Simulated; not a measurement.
# ScB12, r2SCAN: a self-consistent calculation at fixed positions

Program: an electronic-structure code (development build), plane waves with its own PAW datasets. The cell matches entry 1511397 of the Crystallography Open Database, at 0.990 times its volume per atom.

## Input

Lengths are in Å, energies in eV and positions fractional. Keys for the starting density, mixing and convergence are left out.

```yaml
crystal:
  lattice:
    - [0.0, 3.688704, 3.688704]
    - [3.688704, 0.0, 3.688704]
    - [3.688704, 3.688704, 0.0]
  atoms:
    - { symbol: Sc, position: [0.0, 0.0, 0.0] }
    - { symbol: B, position: [0.837, 0.5, 0.5] }
    - { symbol: B, position: [0.837, 0.5, 0.163] }
    - { symbol: B, position: [0.5, 0.837, 0.163] }
    - { symbol: B, position: [0.5, 0.837, 0.5] }
    - { symbol: B, position: [0.163, 0.5, 0.5] }
    - { symbol: B, position: [0.5, 0.163, 0.5] }
    - { symbol: B, position: [0.5, 0.163, 0.837] }
    - { symbol: B, position: [0.163, 0.5, 0.837] }
    - { symbol: B, position: [0.163, 0.837, 0.5] }
    - { symbol: B, position: [0.5, 0.5, 0.837] }
    - { symbol: B, position: [0.5, 0.5, 0.163] }
    - { symbol: B, position: [0.837, 0.163, 0.5] }
kpoints:
  mp_grid: { grid: [4, 4, 4], shift: [0.0, 0.0, 0.0] }
magnetization:
  spin_polarized: false
scf:
  occupations: { method: gaussian, width: 0.0323 }
  lower_state_search: "off"
hamiltonian:
  pseudopotentials: { kind: paw }
  xc: r2scan
basis:
  ecutwfc: 500
```

## Result

- Free energy: -4022.0043 eV per cell, -309.3849 eV per atom (its zero depends on the PAW datasets)
- Energy extrapolated to zero smearing: -4022.0021 eV per cell
- Valence electrons: 47
- k-points at the start of the run: 8
- Spin: not polarised

Electrons near each atom are the smooth valence density's integral over a sphere (radii in Å: Sc 1.40, B 1.15). The spheres may overlap, only waves up to 11 Å⁻¹ are summed, and the values aren't ionic charges.

| Atom | Electrons |
|---|---|
| Sc 1 | 9.53 |
| B 2 | 3.55 |
| B 3 | 3.55 |
| B 4 | 3.55 |
| B 5 | 3.55 |
| B 6 | 3.55 |
| B 7 | 3.55 |
| B 8 | 3.55 |
| B 9 | 3.55 |
| B 10 | 3.55 |
| B 11 | 3.55 |
| B 12 | 3.55 |
| B 13 | 3.55 |

Long-wave Fourier components of the smooth valence density, as its integral over the cell times exp(-iG·r), in electrons:

| h k l | d, Å | Re | Im |
|---|---|---|---|
| 0 0 1 | 4.259 | 2.06 | 0.00 |
| 0 1 0 | 4.259 | 2.06 | 0.00 |
| 1 0 0 | 4.259 | 2.06 | 0.00 |
| 1 1 1 | 4.259 | 2.06 | 0.00 |
| 0 1 1 | 3.689 | 6.90 | 0.00 |
| 1 0 1 | 3.689 | 6.90 | 0.00 |
| 1 1 0 | 3.689 | 6.90 | 0.00 |
| 0 1 -1 | 2.608 | 2.04 | 0.00 |
| 1 0 -1 | 2.608 | 2.04 | 0.00 |
| 1 1 2 | 2.608 | 2.04 | 0.00 |
| 1 2 1 | 2.608 | 2.04 | 0.00 |
| 1 -1 0 | 2.608 | 2.04 | 0.00 |
| 2 1 1 | 2.608 | 2.04 | 0.00 |
| 0 1 2 | 2.224 | 6.91 | 0.00 |

This state isn't known to be the ground state.
